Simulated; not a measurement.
# Cu4Pt4Tb2, a composed functional: a self-consistent calculation at fixed positions

Program: an electronic-structure code (development build), plane waves with its own PAW datasets. The cell is a known structure type with other elements put in, at an estimated volume. It was generated, and needn't be a real material.

## Input

Lengths are in Å, energies in eV and positions fractional. Keys for the starting density, mixing and convergence are left out.

```yaml
crystal:
  lattice:
    - [4.18066855, 0.0, 0.0]
    - [0.0, 4.18066855, 0.0]
    - [0.0, 0.0, 9.47745886]
  atoms:
    - { symbol: Cu, position: [0.0, 0.0, 0.5] }
    - { symbol: Cu, position: [0.5, 0.5, 0.5] }
    - { symbol: Pt, position: [0.0, 0.0, 0.0] }
    - { symbol: Pt, position: [0.5, 0.5, 0.0] }
    - { symbol: Pt, position: [0.0, 0.5, 0.6337] }
    - { symbol: Pt, position: [0.5, 0.0, 0.3663] }
    - { symbol: Cu, position: [0.0, 0.5, 0.8739] }
    - { symbol: Cu, position: [0.5, 0.0, 0.1261] }
    - { symbol: Tb, position: [0.0, 0.5, 0.2451] }
    - { symbol: Tb, position: [0.5, 0.0, 0.7549] }
kpoints:
  mp_grid: { grid: [4, 4, 2], shift: [0.5, 0.5, 0.0] }
magnetization:
  spin_polarized: false
scf:
  occupations: { method: fermi_dirac }
  lower_state_search: standard
hamiltonian:
  pseudopotentials: { kind: paw }
  xc: { exchange: r2scan, correlation: pbe }
basis:
  ecutwfc: 500
```

## Result

- Free energy: -96566.7061 eV per cell, -9656.6706 eV per atom (its zero depends on the PAW datasets)
- Energy extrapolated to zero smearing: -96566.5628 eV per cell
- Valence electrons: 186
- k-points at the start of the run: 16 (the crystal's symmetry wasn't imposed)
- Spin: not polarised

Electrons near each atom are the smooth valence density's integral over a sphere (radii in Å: Cu 1.40, Pt 1.40, Tb 1.40). The spheres may overlap, only waves up to 11 Å⁻¹ are summed, and the values aren't ionic charges.

| Atom | Electrons |
|---|---|
| Cu 1 | 18.94 |
| Cu 2 | 18.94 |
| Pt 3 | 17.28 |
| Pt 4 | 17.28 |
| Pt 5 | 17.35 |
| Pt 6 | 17.35 |
| Cu 7 | 19.38 |
| Cu 8 | 19.38 |
| Tb 9 | 16.73 |
| Tb 10 | 16.73 |

Long-wave Fourier components of the smooth valence density, as its integral over the cell times exp(-iG·r), in electrons:

| h k l | d, Å | Re | Im |
|---|---|---|---|
| 0 0 1 | 9.477 | 1.46 | 0.00 |
| 0 0 2 | 4.739 | 29.3 | 0.00 |
| 0 1 1 | 3.825 | 0.00 | -15.3 |
| 0 1 -1 | 3.825 | 0.00 | 15.3 |
| 1 0 1 | 3.825 | 0.00 | 15.3 |
| 1 0 -1 | 3.825 | 0.00 | -15.3 |
| 0 0 3 | 3.159 | -12.2 | 0.00 |
| 0 1 2 | 3.135 | 0.00 | -5.67 |
| 0 1 -2 | 3.135 | 0.00 | 5.67 |
| 1 0 2 | 3.135 | 0.00 | 5.68 |
| 1 0 -2 | 3.135 | 0.00 | -5.68 |
| 1 1 0 | 2.956 | -22.8 | 0.00 |
| 1 -1 0 | 2.956 | -22.8 | 0.00 |
| 1 1 1 | 2.822 | -14.7 | 0.00 |

This state isn't known to be the ground state.
